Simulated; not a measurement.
# K2La2Cd2Se6, r2SCAN: a self-consistent calculation at fixed positions

Program: an electronic-structure code (development build), plane waves with its own PAW datasets. The cell is a known structure type with other elements put in, then strained and with its atoms displaced. It was generated, and needn't be a real material.

## Input

Lengths are in Å, energies in eV and positions fractional. Keys for the starting density, mixing and convergence are left out.

```yaml
crystal:
  lattice:
    - [4.312847, 0.004337, -0.0023]
    - [2.148616, -7.727426, -0.000992]
    - [0.006034, 0.00023, -11.278609]
  atoms:
    - { symbol: K, position: [0.735264, 0.529346, 0.745993] }
    - { symbol: K, position: [0.243511, 0.478403, 0.241524] }
    - { symbol: La, position: [0.034691, 0.983209, 0.504126] }
    - { symbol: La, position: [0.969296, 0.988449, 0.996639] }
    - { symbol: Cd, position: [0.430454, 0.067489, 0.761644] }
    - { symbol: Cd, position: [0.552219, 0.909169, 0.253991] }
    - { symbol: Se, position: [0.095178, 0.860348, 0.738627] }
    - { symbol: Se, position: [0.909858, 0.12546, 0.26396] }
    - { symbol: Se, position: [0.349378, 0.252513, 0.566984] }
    - { symbol: Se, position: [0.640754, 0.750455, 0.047079] }
    - { symbol: Se, position: [0.602034, 0.742054, 0.44353] }
    - { symbol: Se, position: [0.380067, 0.269272, 0.944588] }
kpoints:
  mp_grid: { grid: [4, 3, 2], shift: [0.5, 0.5, 0.0] }
magnetization:
  spin_polarized: false
scf:
  occupations: { method: fermi_dirac }
  lower_state_search: "off"
hamiltonian:
  pseudopotentials: { kind: paw }
  xc: r2scan
basis:
  ecutwfc: 500
```

## Result

- Free energy: -65037.8112 eV per cell, -5419.8176 eV per atom (its zero depends on the PAW datasets)
- Energy extrapolated to zero smearing: -65037.8112 eV per cell
- Valence electrons: 176
- k-points at the start of the run: 12
- Spin: not polarised

Electrons near each atom are the smooth valence density's integral over a sphere (radii in Å: K 1.40, La 1.40, Cd 1.40, Se 1.40). The spheres may overlap, only waves up to 11 Å⁻¹ are summed, and the values aren't ionic charges.

| Atom | Electrons |
|---|---|
| K 1 | 7.79 |
| K 2 | 7.79 |
| La 3 | 8.22 |
| La 4 | 8.19 |
| Cd 5 | 18.84 |
| Cd 6 | 18.83 |
| Se 7 | 15.21 |
| Se 8 | 15.12 |
| Se 9 | 15.07 |
| Se 10 | 15.16 |
| Se 11 | 15.18 |
| Se 12 | 15.06 |

Long-wave Fourier components of the smooth valence density, as its integral over the cell times exp(-iG·r), in electrons:

| h k l | d, Å | Re | Im |
|---|---|---|---|
| 0 0 1 | 11.279 | -0.64 | 2.21 |
| 0 1 0 | 7.730 | 52.4 | 5.26 |
| 0 1 -1 | 6.376 | -15.1 | -1.24 |
| 0 1 1 | 6.376 | 11.8 | -0.84 |
| 0 0 2 | 5.639 | -18.5 | 2.53 |
| 0 1 -2 | 4.556 | -23.0 | -2.95 |
| 0 1 2 | 4.556 | -21.2 | 2.88 |
| 1 0 0 | 4.156 | -32.0 | -3.75 |
| 1 1 0 | 4.152 | -31.4 | -3.23 |
| 1 0 1 | 3.901 | 23.5 | 4.33 |
| 1 0 -1 | 3.899 | -28.3 | 5.13 |
| 1 1 1 | 3.898 | -13.8 | 6.46 |
| 1 1 -1 | 3.895 | 6.79 | 8.81 |
| 0 2 0 | 3.865 | -13.1 | 5.95 |

This state isn't known to be the ground state.
